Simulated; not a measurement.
# LaSi2Ru3, PBE: a self-consistent calculation at fixed positions

Program: an electronic-structure code (development build), plane waves with its own PAW datasets. The cell is a known structure type with other elements put in, at an estimated volume. It was generated, and needn't be a real material.

## Input

Lengths are in Å, energies in eV and positions fractional. Keys for the starting density, mixing and convergence are left out.

```yaml
crystal:
  lattice:
    - [5.904699, 0.0, 0.0]
    - [-2.95235, 5.113621, 0.0]
    - [0.0, 0.0, 3.209308]
  atoms:
    - { symbol: La, position: [0.0, 0.0, 0.0] }
    - { symbol: Si, position: [0.3333, 0.6667, 0.0] }
    - { symbol: Si, position: [0.6666, 0.3333, 0.0] }
    - { symbol: Ru, position: [0.5, 0.0, 0.5] }
    - { symbol: Ru, position: [0.5, 0.5, 0.5] }
    - { symbol: Ru, position: [0.0, 0.5, 0.5] }
kpoints:
  mp_grid: { grid: [4, 4, 6], shift: [0.0, 0.0, 0.5] }
magnetization:
  spin_polarized: false
scf:
  occupations: { method: methfessel_paxton, width: 0.2072 }
  lower_state_search: "off"
hamiltonian:
  pseudopotentials: { kind: paw }
  xc: pbe
basis:
  ecutwfc: 420
```

## Result

- Free energy: -25161.3879 eV per cell, -4193.5647 eV per atom (its zero depends on the PAW datasets)
- Energy extrapolated to zero smearing: -25161.3892 eV per cell
- Valence electrons: 67
- k-points at the start of the run: 21
- Spin: not polarised

Electrons near each atom are the smooth valence density's integral over a sphere (radii in Å: La 1.40, Si 1.40, Ru 1.40). The spheres may overlap, only waves up to 11 Å⁻¹ are summed, and the values aren't ionic charges.

| Atom | Electrons |
|---|---|
| La 1 | 8.25 |
| Si 2 | 4.38 |
| Si 3 | 4.38 |
| Ru 4 | 15.53 |
| Ru 5 | 15.52 |
| Ru 6 | 15.52 |

Long-wave Fourier components of the smooth valence density, as its integral over the cell times exp(-iG·r), in electrons:

| h k l | d, Å | Re | Im |
|---|---|---|---|
| 0 1 0 | 5.114 | -8.46 | 0.00 |
| 1 0 0 | 5.114 | -8.46 | 0.00 |
| 1 -1 0 | 5.114 | -8.46 | 0.00 |
| 0 0 1 | 3.209 | -23.8 | 0.00 |
| 1 -2 0 | 2.952 | -3.79 | 0.00 |
| 1 1 0 | 2.952 | -3.79 | 0.00 |
| 2 -1 0 | 2.952 | -3.79 | 0.00 |
| 0 1 1 | 2.718 | 11.3 | 0.00 |
| 0 1 -1 | 2.718 | 11.3 | 0.00 |
| 1 0 1 | 2.718 | 11.3 | 0.00 |
| 1 0 -1 | 2.718 | 11.3 | 0.00 |
| 1 -1 1 | 2.718 | 11.3 | 0.00 |
| 1 -1 -1 | 2.718 | 11.3 | 0.00 |
| 0 2 0 | 2.557 | 26.7 | 0.00 |

This state isn't known to be the ground state.
